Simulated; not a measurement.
# CsHgN3O6, a composed functional: a self-consistent calculation at fixed positions

Program: an electronic-structure code (development build), plane waves with its own PAW datasets. The cell is strained, with displaced atoms. It was generated, and needn't be a real material.

## Input

Lengths are in Å, energies in eV and positions fractional. Keys for the starting density, mixing and convergence are left out.

```yaml
crystal:
  lattice:
    - [5.33412, 0.011863, 0.082862]
    - [0.011863, 5.332999, -0.007312]
    - [0.082862, -0.007312, 5.296587]
  atoms:
    - { symbol: Cs, position: [0.046648, 0.012058, 0.05512] }
    - { symbol: Hg, position: [0.482746, 0.467298, 0.492263] }
    - { symbol: "N", position: [0.996506, 0.499608, 0.524069] }
    - { symbol: "N", position: [0.493662, 0.964418, 0.456608] }
    - { symbol: "N", position: [0.466871, 0.522556, 0.023477] }
    - { symbol: O, position: [0.001904, 0.222417, 0.521631] }
    - { symbol: O, position: [0.989052, 0.765973, 0.516823] }
    - { symbol: O, position: [0.497726, 0.006071, 0.245553] }
    - { symbol: O, position: [0.510075, 0.996072, 0.754581] }
    - { symbol: O, position: [0.220183, 0.457249, 0.017571] }
    - { symbol: O, position: [0.773244, 0.499559, 0.04477] }
kpoints:
  mp_grid: { grid: [4, 4, 4], shift: [0.5, 0.5, 0.5] }
magnetization:
  spin_polarized: false
scf:
  occupations: { method: fermi_dirac }
  lower_state_search: "off"
hamiltonian:
  pseudopotentials: { kind: paw }
  xc: { exchange: { pbe: 0.36, rpbe: 0.64 }, correlation: pbesol }
basis:
  ecutwfc: 420
```

## Result

- Free energy: -24079.2150 eV per cell, -2189.0195 eV per atom (its zero depends on the PAW datasets)
- Energy extrapolated to zero smearing: -24079.0346 eV per cell
- Valence electrons: 80
- k-points at the start of the run: 32
- Spin: not polarised

Electrons near each atom are the smooth valence density's integral over a sphere (radii in Å: Cs 1.40, Hg 1.40, N 1.02, O 0.95). The spheres may overlap, only waves up to 11 Å⁻¹ are summed, and the values aren't ionic charges.

| Atom | Electrons |
|---|---|
| Cs 1 | 6.79 |
| Hg 2 | 18.46 |
| N 3 | 4.89 |
| N 4 | 5.71 |
| N 5 | 4.87 |
| O 6 | 5.49 |
| O 7 | 5.54 |
| O 8 | 6.11 |
| O 9 | 5.39 |
| O 10 | 5.67 |
| O 11 | 5.37 |

Long-wave Fourier components of the smooth valence density, as its integral over the cell times exp(-iG·r), in electrons:

| h k l | d, Å | Re | Im |
|---|---|---|---|
| 0 1 0 | 5.333 | -13.2 | -3.77 |
| 1 0 0 | 5.332 | -13.2 | -3.85 |
| 0 0 1 | 5.295 | -14.9 | -4.60 |
| 1 0 1 | 3.817 | 6.33 | 1.46 |
| 1 1 0 | 3.779 | 2.99 | 1.79 |
| 0 1 -1 | 3.763 | 4.87 | 0.57 |
| 1 -1 0 | 3.762 | 6.77 | -0.23 |
| 0 1 1 | 3.752 | 4.34 | 1.50 |
| 1 0 -1 | 3.700 | 6.60 | -2.60 |
| 1 1 1 | 3.106 | -4.95 | -5.70 |
| 1 -1 1 | 3.102 | -4.27 | -0.26 |
| 1 1 -1 | 3.047 | -2.72 | -2.91 |
| 1 -1 -1 | 3.033 | -1.42 | 2.78 |
| 0 2 0 | 2.667 | 27.8 | 5.95 |

This state isn't known to be the ground state.
